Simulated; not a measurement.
# O3LaV, HSE06: a self-consistent calculation at fixed positions

Program: an electronic-structure code (development build), plane waves with its own PAW datasets. The cell is strained, with displaced atoms. It was generated, and needn't be a real material.

## Input

Lengths are in Å, energies in eV and positions fractional. Keys for the starting density, mixing and convergence are left out.

```yaml
crystal:
  lattice:
    - [3.969488, 0.069479, 0.109936]
    - [0.069479, 4.068232, 0.038053]
    - [0.109936, 0.038053, 3.801061]
  atoms:
    - { symbol: O, position: [0.47589, 0.526665, 0.985831], spin: 0.0 }
    - { symbol: O, position: [0.967187, 0.511511, 0.490387], spin: 0.0 }
    - { symbol: O, position: [0.496623, 0.010972, 0.514335], spin: 0.0 }
    - { symbol: La, position: [0.010603, 0.009299, 0.976498], spin: 0.0 }
    - { symbol: V, position: [0.483988, 0.482572, 0.495797], spin: 2.0 }
kpoints:
  mp_grid: { grid: [5, 5, 5], shift: [0, 0, 0] }
magnetization:
  spin_polarized: true
scf:
  occupations: { method: gaussian, width: 0.0771 }
hamiltonian:
  pseudopotentials: { kind: paw }
  xc: hse06
basis:
  ecutwfc: 420
```

## Result

- Free energy: -10874.8549 eV per cell, -2174.9710 eV per atom (its zero depends on the PAW datasets)
- Energy extrapolated to zero smearing: -10874.8549 eV per cell
- Valence electrons: 42
- k-points at the start of the run: 63
- Spin: collinear
- Total spin moment of the cell: about 2.0 μB

Electrons near each atom are the smooth valence density's integral over a sphere (radii in Å: O 0.95, La 1.40, V 1.40). The spheres may overlap, only waves up to 11 Å⁻¹ are summed, and the values aren't ionic charges. The spin moments are the program's own, from other spheres that don't overlap.

| Atom | Electrons | Spin moment, μB |
|---|---|---|
| O 1 | 5.81 | 0.01 |
| O 2 | 5.76 | 0.02 |
| O 3 | 5.76 | 0.02 |
| La 4 | 8.01 | 0.02 |
| V 5 | 13.25 | 1.41 |

Long-wave Fourier components of the smooth valence density, as its integral over the cell times exp(-iG·r), in electrons:

| h k l | d, Å | Re | Im |
|---|---|---|---|
| 0 1 0 | 4.066 | -9.03 | -0.53 |
| 1 0 0 | 3.963 | -9.14 | -1.20 |
| 0 0 1 | 3.796 | -9.19 | 1.19 |
| 1 1 0 | 2.887 | 7.18 | 0.78 |
| 1 0 1 | 2.821 | 7.31 | -1.23 |
| 0 1 1 | 2.800 | 7.02 | 2.39 |
| 1 -1 0 | 2.791 | 6.87 | -0.34 |
| 0 1 -1 | 2.750 | 6.82 | 0.40 |
| 1 0 -1 | 2.668 | 6.46 | -0.53 |
| 1 1 1 | 2.360 | 6.88 | -1.09 |
| 1 -1 1 | 2.279 | 5.92 | 2.85 |
| 1 1 -1 | 2.241 | 6.20 | -1.71 |
| 1 -1 -1 | 2.220 | 5.85 | 2.11 |
| 0 2 0 | 2.033 | 16.3 | -0.82 |

This state isn't known to be the ground state. A hybrid can settle in a wrong state on a partly filled d or f shell, so these values are doubtful.
